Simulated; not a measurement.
# Cr2O6B2F, a composed functional: a self-consistent calculation at fixed positions

Program: an electronic-structure code (development build), plane waves with its own PAW datasets. The cell is a crystal's, with a point defect. It was generated, and needn't be a real material.

## Input

Lengths are in Å, energies in eV and positions fractional. Keys for the starting density, mixing and convergence are left out.

```yaml
crystal:
  lattice:
    - [2.406986, 4.104064, 0.00069]
    - [-2.347432, 4.069679, 0.032119]
    - [-0.052451, -2.704933, 4.895579]
  atoms:
    - { symbol: Cr, position: [0.00897, 0.016663, 0.010318] }
    - { symbol: Cr, position: [0.481441, 0.492616, 0.48559] }
    - { symbol: O, position: [0.949604, 0.251828, 0.751681] }
    - { symbol: O, position: [0.538744, 0.959218, 0.744503] }
    - { symbol: O, position: [0.240125, 0.546911, 0.751796] }
    - { symbol: O, position: [0.051332, 0.730281, 0.240091] }
    - { symbol: O, position: [0.443207, 0.049131, 0.243164] }
    - { symbol: O, position: [0.749464, 0.460123, 0.258453] }
    - { symbol: B, position: [0.239729, 0.258426, 0.750375] }
    - { symbol: B, position: [0.758918, 0.742768, 0.253547] }
    - { symbol: F, position: [0.078217, 0.06652, 0.424053] }
kpoints:
  mp_grid: { grid: [5, 5, 4], shift: [0.0, 0.0, 0.5] }
magnetization:
  spin_polarized: false
scf:
  occupations: { method: fermi_dirac }
  lower_state_search: "off"
hamiltonian:
  pseudopotentials: { kind: paw }
  xc: { exchange: r2scan, correlation: pbesol }
basis:
  ecutwfc: 500
```

## Result

- Free energy: -11313.8208 eV per cell, -1028.5292 eV per atom (its zero depends on the PAW datasets)
- Energy extrapolated to zero smearing: -11313.6232 eV per cell
- Valence electrons: 77
- k-points at the start of the run: 50
- Spin: not polarised

Electrons near each atom are the smooth valence density's integral over a sphere (radii in Å: Cr 1.40, O 0.95, B 1.15, F 0.96). The spheres may overlap, only waves up to 11 Å⁻¹ are summed, and the values aren't ionic charges.

| Atom | Electrons |
|---|---|
| Cr 1 | 13.53 |
| Cr 2 | 13.44 |
| O 3 | 5.91 |
| O 4 | 5.86 |
| O 5 | 5.92 |
| O 6 | 5.96 |
| O 7 | 5.86 |
| O 8 | 5.94 |
| B 9 | 5.34 |
| B 10 | 4.88 |
| F 11 | 6.95 |

Long-wave Fourier components of the smooth valence density, as its integral over the cell times exp(-iG·r), in electrons:

| h k l | d, Å | Re | Im |
|---|---|---|---|
| 0 0 1 | 4.906 | -5.40 | -4.50 |
| 1 0 0 | 3.974 | 5.63 | -5.23 |
| 0 1 0 | 3.951 | 4.52 | -4.26 |
| 1 1 -1 | 3.929 | -0.75 | 4.25 |
| 1 0 -1 | 3.617 | 10.7 | 4.37 |
| 1 1 0 | 3.585 | 15.7 | -4.86 |
| 0 1 -1 | 3.547 | 9.73 | 3.16 |
| 0 1 1 | 2.755 | 18.0 | 0.29 |
| 1 0 1 | 2.739 | 17.5 | 0.63 |
| 1 1 -2 | 2.723 | 21.2 | -5.78 |
| 0 0 2 | 2.453 | -6.03 | 3.86 |
| 1 0 -2 | 2.407 | 0.94 | -3.36 |
| 1 1 1 | 2.398 | -4.40 | -1.02 |
| 2 1 -1 | 2.379 | 7.95 | 4.29 |

This state isn't known to be the ground state.
